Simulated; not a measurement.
# Se6Tl6B2, a composed functional: a self-consistent calculation at fixed positions

Program: an electronic-structure code (development build), plane waves with its own PAW datasets. The cell is a slab in vacuum. It was generated, and needn't be a real material.

## Input

Lengths are in Å, energies in eV and positions fractional. Keys for the starting density, mixing and convergence are left out.

```yaml
crystal:
  lattice:
    - [11.510639, 0.0, 0.0]
    - [3.048683, 8.868196, 0.0]
    - [0.0, 0.0, 19.78814304]
  atoms:
    - { symbol: Se, position: [0.247706, 0.383102, 0.42955016] }
    - { symbol: Se, position: [0.705707, 0.446924, 0.46560576] }
    - { symbol: Se, position: [0.055879, 0.105413, 0.4555503] }
    - { symbol: Se, position: [0.448272, 0.486119, 0.56965463] }
    - { symbol: Se, position: [0.900248, 0.742475, 0.43886343] }
    - { symbol: Se, position: [0.339523, 0.953123, 0.52003765] }
    - { symbol: Tl, position: [0.508205, 0.217004, 0.47517474] }
    - { symbol: Tl, position: [0.990042, 0.422905, 0.54990545] }
    - { symbol: Tl, position: [0.423249, 0.598237, 0.43967657] }
    - { symbol: Tl, position: [0.856421, 0.064404, 0.53774736] }
    - { symbol: Tl, position: [0.13731, 0.727239, 0.53868992] }
    - { symbol: Tl, position: [0.632398, 0.761527, 0.54334265] }
    - { symbol: B, position: [0.166348, 0.014963, 0.52867889] }
    - { symbol: B, position: [0.655367, 0.438916, 0.57044984] }
kpoints:
  mp_grid: { grid: [2, 2, 1], shift: [0.0, 0.5, 0.0] }
magnetization:
  spin_polarized: false
scf:
  occupations: { method: gaussian, width: 0.0945 }
  lower_state_search: "off"
hamiltonian:
  pseudopotentials: { kind: paw }
  xc: { exchange: { pbe: 0.13, rpw86: 0.87 }, correlation: pbe }
efield:
  axis: 3
  dipole_correction: true
  amplitude: -0.065
basis:
  ecutwfc: 420
```

## Result

- Free energy: -102398.5220 eV per cell, -7314.1801 eV per atom (its zero depends on the PAW datasets)
- Energy extrapolated to zero smearing: -102398.4922 eV per cell
- Valence electrons: 180
- k-points at the start of the run: 2
- Spin: not polarised

Electrons near each atom are the smooth valence density's integral over a sphere (radii in Å: Se 1.40, Tl 1.40, B 1.15). The spheres may overlap, only waves up to 11 Å⁻¹ are summed, and the values aren't ionic charges.

| Atom | Electrons |
|---|---|
| Se 1 | 14.67 |
| Se 2 | 14.87 |
| Se 3 | 15.00 |
| Se 4 | 14.88 |
| Se 5 | 14.65 |
| Se 6 | 15.04 |
| Tl 7 | 11.15 |
| Tl 8 | 11.08 |
| Tl 9 | 11.19 |
| Tl 10 | 11.13 |
| Tl 11 | 11.12 |
| Tl 12 | 11.11 |
| B 13 | 2.79 |
| B 14 | 2.26 |

Long-wave Fourier components of the smooth valence density, as the integral over the cell of the density times exp(-iG·r), in electrons:

| h k l | d, Å | Re | Im |
|---|---|---|---|
| 0 0 1 | 19.788 | -169 | -3.37 |
| 1 0 0 | 10.885 | -3.58 | -9.99 |
| 0 0 2 | 9.894 | 139 | 6.06 |
| 1 0 1 | 9.537 | 0.22 | 4.09 |
| 1 0 -1 | 9.537 | 6.07 | 13.5 |
| 0 1 0 | 8.868 | -22.6 | 1.12 |
| 1 1 0 | 8.328 | 18.6 | -3.47 |
| 0 1 1 | 8.093 | 14.8 | 1.10 |
| 0 1 -1 | 8.093 | 23.1 | -2.91 |
| 1 1 1 | 7.676 | -12.5 | 10.1 |
| 1 1 -1 | 7.676 | -22.5 | -0.52 |
| 1 0 2 | 7.322 | 2.45 | 2.52 |
| 1 0 -2 | 7.322 | -6.61 | -13.8 |
| 0 1 2 | 6.604 | -0.99 | -3.79 |

This state isn't known to be the ground state.
